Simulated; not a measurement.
# Mg4Li4N4, r2SCAN: a self-consistent calculation at fixed positions

Program: an electronic-structure code (development build), plane waves with its own PAW datasets. The cell is a slab in vacuum. It was generated, and needn't be a real material.

## Input

Lengths are in Å, energies in eV and positions fractional. Keys for the starting density, mixing and convergence are left out.

```yaml
crystal:
  lattice:
    - [5.01805, 0.0, 0.0]
    - [-0.004372, -3.512889, 0.0]
    - [0.0, 0.0, 15.130018]
  atoms:
    - { symbol: Mg, position: [0.022992, 0.25195, 0.185275] }
    - { symbol: Mg, position: [0.516083, 0.749324, 0.288908] }
    - { symbol: Mg, position: [0.481344, 0.251582, 0.424036] }
    - { symbol: Mg, position: [0.980679, 0.761735, 0.050187] }
    - { symbol: Li, position: [0.527034, 0.249257, 0.16245] }
    - { symbol: Li, position: [0.027093, 0.753441, 0.31075] }
    - { symbol: Li, position: [0.965749, 0.256068, 0.402437] }
    - { symbol: Li, position: [0.473428, 0.746614, 0.074094] }
    - { symbol: "N", position: [0.271273, 0.25015, 0.297879] }
    - { symbol: "N", position: [0.76611, 0.744035, 0.17796] }
    - { symbol: "N", position: [0.239146, 0.247488, 0.061691] }
    - { symbol: "N", position: [0.733943, 0.755917, 0.413745] }
kpoints:
  mp_grid: { grid: [4, 5, 1], shift: [0.0, 0.5, 0.0] }
magnetization:
  spin_polarized: false
scf:
  occupations: { method: fermi_dirac }
  lower_state_search: "off"
hamiltonian:
  pseudopotentials: { kind: paw }
  xc: r2scan
basis:
  ecutwfc: 500
```

## Result

- Free energy: -10070.7265 eV per cell, -839.2272 eV per atom (its zero depends on the PAW datasets)
- Energy extrapolated to zero smearing: -10070.7262 eV per cell
- Valence electrons: 72
- k-points at the start of the run: 11
- Spin: not polarised

Electrons near each atom are the smooth valence density's integral over a sphere (radii in Å: Mg 1.40, Li 1.40, N 1.02). The spheres may overlap, only waves up to 11 Å⁻¹ are summed, and the values aren't ionic charges.

| Atom | Electrons |
|---|---|
| Mg 1 | 9.52 |
| Mg 2 | 9.56 |
| Mg 3 | 9.19 |
| Mg 4 | 9.15 |
| Li 5 | 3.36 |
| Li 6 | 3.31 |
| Li 7 | 3.15 |
| Li 8 | 3.18 |
| N 9 | 4.88 |
| N 10 | 4.87 |
| N 11 | 4.75 |
| N 12 | 4.75 |

Long-wave Fourier components of the smooth valence density, as its integral over the cell times exp(-iG·r), in electrons:

| h k l | d, Å | Re | Im |
|---|---|---|---|
| 0 0 1 | 15.130 | 3.82 | -47.9 |
| 0 0 2 | 7.565 | -3.71 | -0.64 |
| 0 0 3 | 5.043 | 3.56 | -15.0 |
| 1 0 0 | 5.018 | -0.39 | -0.21 |
| 1 0 1 | 4.763 | 15.6 | -2.94 |
| 1 0 -1 | 4.763 | 15.5 | -6.02 |
| 1 0 2 | 4.182 | 1.48 | -14.8 |
| 1 0 -2 | 4.182 | 3.52 | 15.1 |
| 0 0 4 | 3.783 | -1.75 | -0.50 |
| 1 0 3 | 3.557 | -1.54 | -8.00 |
| 1 0 -3 | 3.557 | -5.49 | -6.49 |
| 0 1 0 | 3.513 | 0.35 | -0.03 |
| 0 1 1 | 3.422 | -0.05 | 6.07 |
| 0 1 -1 | 3.422 | 0.92 | 6.01 |

This state isn't known to be the ground state.
